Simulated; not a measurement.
# Ni3Lu, r2SCANh: a self-consistent calculation at fixed positions

Program: an electronic-structure code (development build), plane waves with its own PAW datasets. The cell is a known structure type with other elements put in, at an estimated volume. It was generated, and needn't be a real material.

## Input

Lengths are in Å, energies in eV and positions fractional. Keys for the starting density, mixing and convergence are left out.

```yaml
crystal:
  lattice:
    - [3.797076, 0.0, 0.0]
    - [0.0, 3.797076, 0.0]
    - [0.0, 0.0, 3.797076]
  atoms:
    - { symbol: Ni, position: [0.0, 0.5, 0.5], spin: 2.0 }
    - { symbol: Ni, position: [0.5, 0.0, 0.5], spin: 2.0 }
    - { symbol: Ni, position: [0.5, 0.5, 0.0], spin: 2.0 }
    - { symbol: Lu, position: [0.0, 0.0, 0.0] }
kpoints:
  mp_grid: { grid: [5, 5, 5], shift: [0, 0, 0] }
magnetization:
  spin_polarized: true
scf:
  occupations: { method: fermi_dirac, width: 0.0459 }
hamiltonian:
  pseudopotentials: { kind: paw }
  xc: r2scanh
basis:
  ecutwfc: 500
```

## Result

- Free energy: -32274.9635 eV per cell, -8068.7409 eV per atom (its zero depends on the PAW datasets)
- Energy extrapolated to zero smearing: -32274.9607 eV per cell
- Valence electrons: 79
- k-points at the start of the run: 10
- Spin: collinear
- Total spin moment of the cell: about 0.4 μB

Electrons near each atom are the smooth valence density's integral over a sphere (radii in Å: Ni 1.38, Lu 1.40). The spheres may overlap, only waves up to 11 Å⁻¹ are summed, and the values aren't ionic charges. The spin moments are the program's own, from other spheres that don't overlap.

| Atom | Electrons | Spin moment, μB |
|---|---|---|
| Ni 1 | 17.83 | 0.25 |
| Ni 2 | 17.84 | 0.21 |
| Ni 3 | 17.83 | 0.25 |
| Lu 4 | 23.35 | -0.06 |

Long-wave Fourier components of the smooth valence density, as its integral over the cell times exp(-iG·r), in electrons:

| h k l | d, Å | Re | Im |
|---|---|---|---|
| 0 0 1 | 3.797 | 4.34 | 0.00 |
| 0 1 0 | 3.797 | 4.35 | 0.00 |
| 1 0 0 | 3.797 | 4.34 | 0.00 |
| 0 1 1 | 2.685 | 3.16 | 0.00 |
| 0 1 -1 | 2.685 | 3.16 | 0.00 |
| 1 0 1 | 2.685 | 3.16 | 0.00 |
| 1 0 -1 | 2.685 | 3.16 | 0.00 |
| 1 1 0 | 2.685 | 3.16 | 0.00 |
| 1 -1 0 | 2.685 | 3.16 | 0.00 |
| 1 1 1 | 2.192 | 47.5 | 0.00 |
| 1 1 -1 | 2.192 | 47.5 | 0.00 |
| 1 -1 1 | 2.192 | 47.5 | 0.00 |
| 1 -1 -1 | 2.192 | 47.5 | 0.00 |
| 0 0 2 | 1.899 | 42.0 | 0.00 |

This state isn't known to be the ground state.
